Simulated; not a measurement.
# Pb2Zn2Na4, r2SCAN: a self-consistent calculation at fixed positions

Program: an electronic-structure code (development build), plane waves with its own PAW datasets. The cell is a known structure type with other elements put in, at an estimated volume. It was generated, and needn't be a real material.

## Input

Lengths are in Å, energies in eV and positions fractional. Keys for the starting density, mixing and convergence are left out.

```yaml
crystal:
  lattice:
    - [4.866575, 3.928223, 0.0]
    - [4.866575, -3.928223, 0.0]
    - [0.0, 0.0, -5.82388]
  atoms:
    - { symbol: Pb, position: [0.76858, 0.23142, 0.75] }
    - { symbol: Pb, position: [0.23142, 0.76858, 0.25] }
    - { symbol: Zn, position: [0.5, 0.5, 0.0] }
    - { symbol: Zn, position: [0.5, 0.5, 0.5] }
    - { symbol: Na, position: [0.31534, 0.03424, 0.75] }
    - { symbol: Na, position: [0.68466, 0.96576, 0.25] }
    - { symbol: Na, position: [0.03424, 0.31534, 0.25] }
    - { symbol: Na, position: [0.96576, 0.68466, 0.75] }
kpoints:
  mp_grid: { grid: [3, 3, 3], shift: [0.0, 0.0, 0.5] }
magnetization:
  spin_polarized: false
scf:
  occupations: { method: fermi_dirac }
  lower_state_search: "off"
hamiltonian:
  pseudopotentials: { kind: paw }
  xc: r2scan
basis:
  ecutwfc: 500
```

## Result

- Free energy: -36448.7794 eV per cell, -4556.0974 eV per atom (its zero depends on the PAW datasets)
- Energy extrapolated to zero smearing: -36448.7741 eV per cell
- Valence electrons: 88
- k-points at the start of the run: 8
- Spin: not polarised

Electrons near each atom are the smooth valence density's integral over a sphere (radii in Å: Pb 1.40, Zn 1.40, Na 1.40). The spheres may overlap, only waves up to 11 Å⁻¹ are summed, and the values aren't ionic charges.

| Atom | Electrons |
|---|---|
| Pb 1 | 12.25 |
| Pb 2 | 12.25 |
| Zn 3 | 11.20 |
| Zn 4 | 11.20 |
| Na 5 | 8.21 |
| Na 6 | 8.21 |
| Na 7 | 8.21 |
| Na 8 | 8.21 |

Long-wave Fourier components of the smooth valence density, as its integral over the cell times exp(-iG·r), in electrons:

| h k l | d, Å | Re | Im |
|---|---|---|---|
| 1 0 0 | 6.113 | -9.53 | 0.00 |
| 0 1 0 | 6.113 | -9.53 | 0.00 |
| 1 1 0 | 4.867 | 24.2 | 0.00 |
| 0 1 1 | 4.217 | 9.54 | 0.00 |
| 0 1 -1 | 4.217 | -9.54 | 0.00 |
| 1 0 1 | 4.217 | -9.54 | 0.00 |
| 1 0 -1 | 4.217 | 9.54 | 0.00 |
| 1 -1 0 | 3.928 | -5.26 | 0.00 |
| 1 -1 1 | 3.257 | 23.2 | 0.00 |
| 1 -1 -1 | 3.257 | -23.2 | 0.00 |
| 2 0 0 | 3.057 | 5.31 | 0.00 |
| 0 2 0 | 3.057 | 5.31 | 0.00 |
| 1 2 0 | 2.999 | -31.7 | 0.00 |
| 2 1 0 | 2.999 | -31.7 | 0.00 |

This state isn't known to be the ground state.
